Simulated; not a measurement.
# As2Tl6Se6, a composed functional: a self-consistent calculation at fixed positions

Program: an electronic-structure code (development build), plane waves with its own PAW datasets. The cell is a known structure type with other elements put in, then strained and with its atoms displaced. It was generated, and needn't be a real material.

## Input

Lengths are in Å, energies in eV and positions fractional. Keys for the starting density, mixing and convergence are left out.

```yaml
crystal:
  lattice:
    - [6.03924, 3.484716, 3.122427]
    - [-6.038404, 3.481103, 3.124846]
    - [-0.002711, -6.958929, 3.115939]
  atoms:
    - { symbol: As, position: [0.011012, 0.016134, 0.00174] }
    - { symbol: As, position: [0.521156, 0.51477, 0.504907] }
    - { symbol: Tl, position: [0.470966, 0.275288, 0.892523] }
    - { symbol: Tl, position: [0.926238, 0.478186, 0.26855] }
    - { symbol: Tl, position: [0.272629, 0.912302, 0.454497] }
    - { symbol: Tl, position: [0.429144, 0.799822, 0.994027] }
    - { symbol: Tl, position: [0.782042, 0.979621, 0.422173] }
    - { symbol: Tl, position: [0.978113, 0.423695, 0.776176] }
    - { symbol: Se, position: [0.577794, 0.239153, 0.269093] }
    - { symbol: Se, position: [0.285652, 0.572634, 0.245847] }
    - { symbol: Se, position: [0.249286, 0.283225, 0.576756] }
    - { symbol: Se, position: [0.791087, 0.748419, 0.071187] }
    - { symbol: Se, position: [0.748601, 0.070885, 0.736927] }
    - { symbol: Se, position: [0.097487, 0.772229, 0.740547] }
kpoints:
  mp_grid: { grid: [3, 3, 3], shift: [0.0, 0.0, 0.0] }
magnetization:
  spin_polarized: false
scf:
  occupations: { method: fermi_dirac }
  lower_state_search: "off"
hamiltonian:
  pseudopotentials: { kind: paw }
  xc: { exchange: r2scan, correlation: pbesol }
basis:
  ecutwfc: 500
```

## Result

- Free energy: -111480.7206 eV per cell, -7962.9086 eV per atom (its zero depends on the PAW datasets)
- Energy extrapolated to zero smearing: -111480.6657 eV per cell
- Valence electrons: 204
- k-points at the start of the run: 14
- Spin: not polarised

Electrons near each atom are the smooth valence density's integral over a sphere (radii in Å: As 1.40, Tl 1.40, Se 1.40). The spheres may overlap, only waves up to 11 Å⁻¹ are summed, and the values aren't ionic charges.

| Atom | Electrons |
|---|---|
| As 1 | 13.67 |
| As 2 | 13.72 |
| Tl 3 | 11.28 |
| Tl 4 | 11.25 |
| Tl 5 | 11.27 |
| Tl 6 | 11.28 |
| Tl 7 | 11.34 |
| Tl 8 | 11.30 |
| Se 9 | 14.98 |
| Se 10 | 15.07 |
| Se 11 | 15.05 |
| Se 12 | 14.98 |
| Se 13 | 15.12 |
| Se 14 | 15.02 |

Long-wave Fourier components of the smooth valence density, as the integral over the cell of the density times exp(-iG·r), in electrons:

| h k l | d, Å | Re | Im |
|---|---|---|---|
| 0 1 0 | 6.978 | 1.23 | 0.43 |
| 1 0 0 | 6.977 | 0.21 | -1.25 |
| 0 0 1 | 6.966 | -3.39 | -0.34 |
| 1 -1 0 | 6.039 | 2.97 | 0.73 |
| 1 0 -1 | 6.033 | 6.57 | -3.50 |
| 0 1 -1 | 6.030 | 1.93 | 1.48 |
| 1 -1 -1 | 4.564 | 0.11 | -4.54 |
| 1 1 -1 | 4.563 | -2.29 | -3.16 |
| 1 -1 1 | 4.561 | 0.45 | -2.49 |
| 1 1 0 | 4.274 | 16.0 | 34.8 |
| 0 1 1 | 4.272 | 17.4 | 33.9 |
| 1 0 1 | 4.271 | 17.0 | 31.4 |
| 1 -2 0 | 3.642 | 8.96 | 6.77 |
| 2 -1 0 | 3.642 | -13.0 | 5.50 |

This state isn't known to be the ground state.
